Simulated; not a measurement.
# OsF6K, PBE: a self-consistent calculation at fixed positions

Program: an electronic-structure code (development build), plane waves with its own PAW datasets. The cell is disordered. It was generated, and needn't be a real material.

## Input

Lengths are in Å, energies in eV and positions fractional. Keys for the starting density, mixing and convergence are left out.

```yaml
crystal:
  lattice:
    - [4.792602, 0.398839, 1.072957]
    - [0.380723, 5.33752, -0.25279]
    - [0.205925, 1.100438, 5.096675]
  atoms:
    - { symbol: Os, position: [0.913343, 0.155322, 0.246922] }
    - { symbol: F, position: [0.362964, 0.548132, 0.252761] }
    - { symbol: F, position: [0.101045, 0.313387, 0.738067] }
    - { symbol: F, position: [0.389121, 0.200601, 0.306124] }
    - { symbol: F, position: [0.84003, 0.019063, 0.832292] }
    - { symbol: F, position: [0.698364, 0.772473, 0.128247] }
    - { symbol: F, position: [0.978532, 0.675463, 0.319731] }
    - { symbol: K, position: [0.416757, 0.758806, 0.703816] }
kpoints:
  mp_grid: { grid: [4, 4, 4], shift: [0.5, 0.5, 0.0] }
magnetization:
  spin_polarized: false
scf:
  occupations: { method: fermi_dirac }
  lower_state_search: "off"
hamiltonian:
  pseudopotentials: { kind: paw }
  xc: pbe
basis:
  ecutwfc: 420
```

## Result

- Free energy: -17756.0643 eV per cell, -2219.5080 eV per atom (its zero depends on the PAW datasets)
- Energy extrapolated to zero smearing: -17755.8351 eV per cell
- Valence electrons: 67
- k-points at the start of the run: 32
- Spin: not polarised

Electrons near each atom are the smooth valence density's integral over a sphere (radii in Å: Os 1.40, F 0.96, K 1.40). The spheres may overlap, only waves up to 11 Å⁻¹ are summed, and the values aren't ionic charges.

| Atom | Electrons |
|---|---|
| Os 1 | 13.81 |
| F 2 | 6.49 |
| F 3 | 6.51 |
| F 4 | 6.53 |
| F 5 | 6.51 |
| F 6 | 6.49 |
| F 7 | 6.49 |
| K 8 | 7.80 |

Long-wave Fourier components of the smooth valence density, as the integral over the cell of the density times exp(-iG·r), in electrons:

| h k l | d, Å | Re | Im |
|---|---|---|---|
| 0 1 0 | 5.256 | 5.25 | -2.32 |
| 0 0 1 | 4.981 | 0.36 | -16.5 |
| 1 0 0 | 4.723 | 8.31 | 2.41 |
| 1 0 1 | 3.959 | 5.26 | 6.30 |
| 0 1 1 | 3.888 | 1.24 | 4.72 |
| 1 1 0 | 3.701 | 1.73 | 1.89 |
| 1 1 1 | 3.500 | 9.89 | -1.95 |
| 0 1 -1 | 3.393 | 6.45 | -1.05 |
| 1 -1 0 | 3.351 | 8.86 | 22.2 |
| 1 0 -1 | 3.065 | -2.84 | 9.04 |
| 1 -1 1 | 2.906 | -2.08 | 0.78 |
| 1 -1 -1 | 2.669 | 11.7 | 11.2 |
| 0 2 0 | 2.628 | -13.6 | -12.7 |
| 1 1 -1 | 2.626 | -7.20 | 0.82 |

This state isn't known to be the ground state.
